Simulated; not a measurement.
# Fe2Cr2, r2SCAN: a self-consistent calculation at fixed positions

Program: an electronic-structure code (development build), plane waves with its own PAW datasets. The cell is a known structure type with other elements put in, at an estimated volume. It was generated, and needn't be a real material.

## Input

Lengths are in Å, energies in eV and positions fractional. Keys for the starting density, mixing and convergence are left out.

```yaml
crystal:
  lattice:
    - [4.62103074, 0.0, 0.0]
    - [0.0, 4.07126226, 0.0]
    - [-0.40253002, 0.0, 2.82831895]
  atoms:
    - { symbol: Fe, position: [0.267, 0.25, 0.561] }
    - { symbol: Fe, position: [0.733, 0.75, 0.439] }
    - { symbol: Cr, position: [0.83, 0.25, 0.966] }
    - { symbol: Cr, position: [0.17, 0.75, 0.034] }
kpoints:
  mp_grid: { grid: [4, 5, 6], shift: [0.5, 0.5, 0.5] }
magnetization:
  spin_polarized: false
scf:
  occupations: { method: fermi_dirac, width: 0.0573 }
  lower_state_search: "off"
hamiltonian:
  pseudopotentials: { kind: paw }
  xc: r2scan
basis:
  ecutwfc: 500
```

## Result

- Free energy: -15732.7677 eV per cell, -3933.1919 eV per atom (its zero depends on the PAW datasets)
- Energy extrapolated to zero smearing: -15732.7254 eV per cell
- Valence electrons: 60
- k-points at the start of the run: 36
- Spin: not polarised

Electrons near each atom are the smooth valence density's integral over a sphere (radii in Å: Fe 1.40, Cr 1.40). The spheres may overlap, only waves up to 11 Å⁻¹ are summed, and the values aren't ionic charges.

| Atom | Electrons |
|---|---|
| Fe 1 | 15.81 |
| Fe 2 | 15.81 |
| Cr 3 | 13.58 |
| Cr 4 | 13.58 |

Long-wave Fourier components of the smooth valence density, as the integral over the cell of the density times exp(-iG·r), in electrons:

| h k l | d, Å | Re | Im |
|---|---|---|---|
| 1 0 0 | 4.575 | 8.30 | 0.00 |
| 1 1 0 | 3.041 | -6.43 | 0.00 |
| 1 -1 0 | 3.041 | 6.43 | 0.00 |
| 0 0 1 | 2.828 | -2.98 | 0.00 |
| 1 0 -1 | 2.573 | 5.28 | 0.00 |
| 0 1 1 | 2.323 | 10.4 | 0.00 |
| 0 1 -1 | 2.323 | -10.4 | 0.00 |
| 2 0 0 | 2.288 | -26.4 | 0.00 |
| 1 0 1 | 2.267 | 13.1 | 0.00 |
| 1 1 -1 | 2.175 | 28.1 | 0.00 |
| 1 -1 -1 | 2.175 | -28.1 | 0.00 |
| 0 2 0 | 2.036 | -30.2 | 0.00 |
| 2 1 0 | 1.994 | 14.4 | 0.00 |
| 2 -1 0 | 1.994 | -14.4 | 0.00 |

This state isn't known to be the ground state. Spin polarisation was switched off, and a magnetic state may lie much lower.
